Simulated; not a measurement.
# Pt2Ge4, a composed functional: a self-consistent calculation at fixed positions

Program: an electronic-structure code (development build), plane waves with its own PAW datasets. The cell matches entry 1539277 of the Crystallography Open Database, at 1.020 times its volume per atom.

## Input

Lengths are in Å, energies in eV and positions fractional. Keys for the starting density, mixing and convergence are left out.

```yaml
crystal:
  lattice:
    - [6.238958, 0.0, 0.0]
    - [0.0, 5.818128, 0.0]
    - [0.0, 0.0, 2.93373]
  atoms:
    - { symbol: Pt, position: [0.0, 0.0, 0.0] }
    - { symbol: Pt, position: [0.5, 0.5, 0.5] }
    - { symbol: Ge, position: [0.625, 0.17, 0.0] }
    - { symbol: Ge, position: [0.375, 0.83, 0.0] }
    - { symbol: Ge, position: [0.125, 0.33, 0.5] }
    - { symbol: Ge, position: [0.875, 0.67, 0.5] }
kpoints:
  mp_grid: { grid: [3, 3, 6], shift: [0.5, 0.0, 0.0] }
magnetization:
  spin_polarized: false
scf:
  occupations: { method: fermi_dirac }
  lower_state_search: "off"
hamiltonian:
  pseudopotentials: { kind: paw }
  xc:
    exchange: { pbe: { weight: 1.0, kappa: 0.841, mu: 0.1795 } }
    correlation: lda
basis:
  ecutwfc: 420
```

## Result

- Free energy: -42351.9078 eV per cell, -7058.6513 eV per atom (its zero depends on the PAW datasets)
- Energy extrapolated to zero smearing: -42351.8680 eV per cell
- Valence electrons: 92
- k-points at the start of the run: 16
- Spin: not polarised

Electrons near each atom are the smooth valence density's integral over a sphere (radii in Å: Pt 1.40, Ge 1.40). The spheres may overlap, only waves up to 11 Å⁻¹ are summed, and the values aren't ionic charges.

| Atom | Electrons |
|---|---|
| Pt 1 | 17.28 |
| Pt 2 | 17.28 |
| Ge 3 | 13.08 |
| Ge 4 | 13.08 |
| Ge 5 | 13.08 |
| Ge 6 | 13.08 |

Long-wave Fourier components of the smooth valence density, as its integral over the cell times exp(-iG·r), in electrons:

| h k l | d, Å | Re | Im |
|---|---|---|---|
| 1 1 0 | 4.255 | 12.2 | 0.00 |
| 1 -1 0 | 4.255 | 12.2 | 0.00 |
| 2 0 0 | 3.119 | 22.5 | 0.00 |
| 0 2 0 | 2.909 | 0.88 | 0.00 |
| 2 1 0 | 2.749 | -32.1 | 0.00 |
| 2 -1 0 | 2.749 | 32.1 | 0.00 |
| 1 0 1 | 2.655 | -6.25 | 0.00 |
| 1 0 -1 | 2.655 | -6.25 | 0.00 |
| 1 2 0 | 2.636 | 21.3 | 0.00 |
| 1 -2 0 | 2.636 | -21.3 | 0.00 |
| 0 1 1 | 2.620 | 36.2 | 0.00 |
| 0 1 -1 | 2.620 | 36.2 | 0.00 |
| 1 1 1 | 2.415 | 20.9 | 0.00 |
| 1 1 -1 | 2.415 | 20.9 | 0.00 |

This state isn't known to be the ground state.
